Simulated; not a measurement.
# CuAgF3, LDA: a self-consistent calculation at fixed positions

Program: an electronic-structure code (development build), plane waves with its own PAW datasets. The cell is a known structure type with other elements put in, at an estimated volume. It was generated, and needn't be a real material.

## Input

Lengths are in Å, energies in eV and positions fractional. Keys for the starting density, mixing and convergence are left out.

```yaml
crystal:
  lattice:
    - [3.916162, 0.0, 0.0]
    - [0.0, 3.916162, 0.0]
    - [0.0, 0.0, 3.916162]
  atoms:
    - { symbol: Cu, position: [0.5, 0.5, 0.5] }
    - { symbol: Ag, position: [0.0, 0.0, 0.0] }
    - { symbol: F, position: [0.5, 0.5, 0.0] }
    - { symbol: F, position: [0.0, 0.5, 0.5] }
    - { symbol: F, position: [0.5, 0.0, 0.5] }
kpoints:
  mp_grid: { grid: [5, 5, 5], shift: [0.0, 0.0, 0.0] }
magnetization:
  spin_polarized: false
scf:
  occupations: { method: tetrahedron }
  lower_state_search: "off"
hamiltonian:
  pseudopotentials: { kind: paw }
  xc: lda
basis:
  ecutwfc: 420
```

## Result

- Free energy: -16392.6658 eV per cell, -3278.5332 eV per atom (its zero depends on the PAW datasets)
- Valence electrons: 59
- k-points at the start of the run: 10
- Spin: not polarised

Electrons near each atom are the smooth valence density's integral over a sphere (radii in Å: Cu 1.40, Ag 1.40, F 0.96). The spheres may overlap, only waves up to 11 Å⁻¹ are summed, and the values aren't ionic charges.

| Atom | Electrons |
|---|---|
| Cu 1 | 19.23 |
| Ag 2 | 17.69 |
| F 3 | 6.67 |
| F 4 | 6.67 |
| F 5 | 6.67 |

Long-wave Fourier components of the smooth valence density, as its integral over the cell times exp(-iG·r), in electrons:

| h k l | d, Å | Re | Im |
|---|---|---|---|
| 0 0 1 | 3.916 | -7.23 | 0.00 |
| 0 1 0 | 3.916 | -7.23 | 0.00 |
| 1 0 0 | 3.916 | -7.23 | 0.00 |
| 0 1 1 | 2.769 | 20.6 | 0.00 |
| 0 1 -1 | 2.769 | 20.6 | 0.00 |
| 1 0 1 | 2.769 | 20.6 | 0.00 |
| 1 0 -1 | 2.769 | 20.6 | 0.00 |
| 1 1 0 | 2.769 | 20.6 | 0.00 |
| 1 -1 0 | 2.769 | 20.6 | 0.00 |
| 1 1 1 | 2.261 | 10.8 | 0.00 |
| 1 1 -1 | 2.261 | 10.8 | 0.00 |
| 1 -1 1 | 2.261 | 10.8 | 0.00 |
| 1 -1 -1 | 2.261 | 10.8 | 0.00 |
| 0 0 2 | 1.958 | 31.0 | 0.00 |

This state isn't known to be the ground state.
